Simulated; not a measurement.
# Ir2K2P2, r2SCAN: a self-consistent calculation at fixed positions

Program: an electronic-structure code (development build), plane waves with its own PAW datasets. The cell is a known structure type with other elements put in, then strained and with its atoms displaced. It was generated, and needn't be a real material.

## Input

Lengths are in Å, energies in eV and positions fractional. Keys for the starting density, mixing and convergence are left out.

```yaml
crystal:
  lattice:
    - [4.285944, -2.0e-05, 0.007779]
    - [-2.0e-05, 4.304533, 0.009418]
    - [0.013954, 0.016894, 7.69686]
  atoms:
    - { symbol: Ir, position: [0.002088, 0.004663, 0.988009] }
    - { symbol: Ir, position: [0.525577, 0.503278, 0.0066] }
    - { symbol: K, position: [0.528861, 0.023791, 0.655336] }
    - { symbol: K, position: [0.000136, 0.500406, 0.361807] }
    - { symbol: P, position: [0.513701, 0.986025, 0.194505] }
    - { symbol: P, position: [0.012419, 0.497294, 0.815296] }
kpoints:
  mp_grid: { grid: [4, 4, 3], shift: [0.0, 0.0, 0.0] }
magnetization:
  spin_polarized: false
scf:
  occupations: { method: fermi_dirac }
  lower_state_search: "off"
hamiltonian:
  pseudopotentials: { kind: paw }
  xc: r2scan
basis:
  ecutwfc: 500
```

## Result

- Free energy: -28502.2567 eV per cell, -4750.3761 eV per atom (its zero depends on the PAW datasets)
- Energy extrapolated to zero smearing: -28502.1935 eV per cell
- Valence electrons: 62
- k-points at the start of the run: 26
- Spin: not polarised

Electrons near each atom are the smooth valence density's integral over a sphere (radii in Å: Ir 1.40, K 1.40, P 1.39). The spheres may overlap, only waves up to 11 Å⁻¹ are summed, and the values aren't ionic charges.

| Atom | Electrons |
|---|---|
| Ir 1 | 15.78 |
| Ir 2 | 15.77 |
| K 3 | 7.89 |
| K 4 | 7.87 |
| P 5 | 4.40 |
| P 6 | 4.52 |

Long-wave Fourier components of the smooth valence density, as its integral over the cell times exp(-iG·r), in electrons:

| h k l | d, Å | Re | Im |
|---|---|---|---|
| 0 0 1 | 7.697 | 24.8 | 0.95 |
| 0 1 0 | 4.304 | -0.07 | -0.84 |
| 1 0 0 | 4.286 | 0.27 | 3.10 |
| 0 0 2 | 3.848 | 16.6 | 1.44 |
| 0 1 1 | 3.764 | 1.42 | 6.50 |
| 1 0 1 | 3.750 | -0.70 | -2.06 |
| 0 1 -1 | 3.750 | -0.66 | -5.63 |
| 1 0 -1 | 3.739 | 0.12 | 4.39 |
| 1 -1 0 | 3.037 | 6.25 | -0.59 |
| 1 1 0 | 3.037 | 6.41 | -0.48 |
| 0 1 2 | 2.875 | -1.70 | -8.84 |
| 1 0 2 | 2.869 | 2.25 | 14.4 |
| 0 1 -2 | 2.863 | -0.64 | 8.99 |
| 1 0 -2 | 2.858 | 0.01 | -12.2 |

This state isn't known to be the ground state.
